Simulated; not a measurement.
# SiH3Cl, PBE0: a self-consistent calculation at fixed positions

Program: an electronic-structure code (development build), plane waves with its own PAW datasets. The system is an isolated atom, molecule or cluster in a periodic box.

## Input

Lengths are in Å, energies in eV and positions fractional. Keys for the starting density, mixing and convergence are left out.

```yaml
crystal:
  lattice:
    - [11.376637, 0.0, 0.0]
    - [0.0, 11.890457, 0.0]
    - [0.0, 0.0, 11.199263]
  atoms:
    - { symbol: Si, position: [0.503148362, 0.47308361, 0.486726693] }
    - { symbol: H, position: [0.600667459, 0.493106492, 0.405657176] }
    - { symbol: H, position: [0.399332541, 0.45893838, 0.418283086] }
    - { symbol: Cl, position: [0.4832295, 0.617923745, 0.594342824] }
    - { symbol: H, position: [0.524148187, 0.382076255, 0.553033737] }
kpoints:
  mp_grid: { grid: [1, 1, 1], shift: [0, 0, 0] }
magnetization:
  spin_polarized: false
scf:
  occupations: { method: fixed }
hamiltonian:
  pseudopotentials: { kind: paw }
  xc: pbe0
basis:
  ecutwfc: 420
```

## Result

- Free energy: -1765.8397 eV per cell, -353.1679 eV per atom (its zero depends on the PAW datasets)
- Valence electrons: 14
- k-points at the start of the run: 1
- Spin: not polarised

Electrons near each atom are the smooth valence density's integral over a sphere (radii in Å: Si 1.40, H 0.66, Cl 1.28). The spheres may overlap, only waves up to 11 Å⁻¹ are summed, and the values aren't ionic charges.

| Atom | Electrons |
|---|---|
| Si 1 | 4.25 |
| H 2 | 0.75 |
| H 3 | 0.77 |
| Cl 4 | 6.27 |
| H 5 | 0.83 |

Long-wave Fourier components of the smooth valence density, as its integral over the cell times exp(-iG·r), in electrons:

| h k l | d, Å | Re | Im |
|---|---|---|---|
| 0 1 0 | 11.890 | -11.2 | 3.08 |
| 1 0 0 | 11.377 | -12.8 | -0.49 |
| 0 0 1 | 11.199 | -11.7 | 2.78 |
| 1 1 0 | 8.220 | 10.6 | -2.63 |
| 1 -1 0 | 8.220 | 9.71 | 3.26 |
| 0 1 1 | 8.152 | 6.97 | -3.89 |
| 0 1 -1 | 8.152 | 11.8 | -0.60 |
| 1 0 1 | 7.981 | 11.1 | -2.42 |
| 1 0 -1 | 7.981 | 10.3 | 3.20 |
| 1 1 1 | 6.627 | -6.92 | 3.97 |
| 1 1 -1 | 6.627 | -10.8 | -0.15 |
| 1 -1 1 | 6.627 | -10.7 | -1.01 |
| 1 -1 -1 | 6.627 | -5.63 | -3.81 |
| 0 2 0 | 5.945 | 4.93 | -3.58 |

This state isn't known to be the ground state.
